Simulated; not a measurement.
# PtSeO3, HSE06 with spin-orbit coupling: a self-consistent calculation at fixed positions

Program: an electronic-structure code (development build), plane waves with its own PAW datasets. The cell is a known structure type with other elements put in, then strained and with its atoms displaced. It was generated, and needn't be a real material.

## Input

Lengths are in Å, energies in eV and positions fractional. Keys for the starting density, mixing and convergence are left out.

```yaml
crystal:
  lattice:
    - [3.826536, -0.030998, 0.006333]
    - [-0.030998, 3.469205, -0.057199]
    - [0.007743, -0.069931, 4.336029]
  atoms:
    - { symbol: Pt, position: [0.005325, 0.989151, 0.00424] }
    - { symbol: Se, position: [0.526587, 0.487024, 0.552521] }
    - { symbol: O, position: [0.49078, 0.490747, 0.195767] }
    - { symbol: O, position: [0.488839, 0.996526, 0.700759] }
    - { symbol: O, position: [0.010142, 0.51496, 0.653733] }
kpoints:
  mp_grid: { grid: [3, 3, 3], shift: [0, 0, 0] }
magnetization:
  noncollinear: true
  spin_orbit: true
scf:
  occupations: { method: fermi_dirac, width: 0.1069 }
hamiltonian:
  pseudopotentials: { kind: paw_fr }
  xc: hse06
basis:
  ecutwfc: 420
```

## Result

The hybrid ran on the mesh above. Its free energy and density were then corrected to a 5×5×4 mesh, by adding the change that a PBE run showed between the two meshes.

- Free energy: -19697.1108 eV per cell, -3939.4222 eV per atom (its zero depends on the PAW datasets)
- Valence electrons: 52
- k-points at the start of the run: 14
- Spin: spinor wavefunctions, with every site's spin moment under 0.01 μB

Electrons near each atom are the smooth valence density's integral over a sphere (radii in Å: Pt 1.40, Se 1.40, O 0.95). The spheres may overlap, only waves up to 11 Å⁻¹ are summed, and the values aren't ionic charges.

| Atom | Electrons |
|---|---|
| Pt 1 | 16.63 |
| Se 2 | 17.07 |
| O 3 | 5.92 |
| O 4 | 5.80 |
| O 5 | 5.72 |

Long-wave Fourier components of the smooth valence density, as its integral over the cell times exp(-iG·r), in electrons:

| h k l | d, Å | Re | Im |
|---|---|---|---|
| 0 0 1 | 4.334 | -0.90 | 8.11 |
| 1 0 0 | 3.826 | -3.86 | 0.60 |
| 0 1 0 | 3.467 | -4.09 | 0.19 |
| 1 0 1 | 2.873 | 17.1 | -1.84 |
| 1 0 -1 | 2.864 | 17.7 | -1.68 |
| 0 1 -1 | 2.752 | 19.4 | 0.10 |
| 0 1 1 | 2.666 | 18.3 | 2.06 |
| 1 -1 0 | 2.591 | 14.7 | -3.65 |
| 1 1 0 | 2.548 | 14.8 | 0.23 |
| 1 -1 1 | 2.250 | 4.88 | -5.60 |
| 1 1 -1 | 2.218 | 3.17 | 7.54 |
| 1 -1 -1 | 2.199 | 3.01 | 8.02 |
| 1 1 1 | 2.176 | 4.06 | -5.65 |
| 0 0 2 | 2.167 | 7.39 | -12.8 |

A later search on this cell and these settings reached a state 73 meV per atom lower, so the state above isn't the ground state.
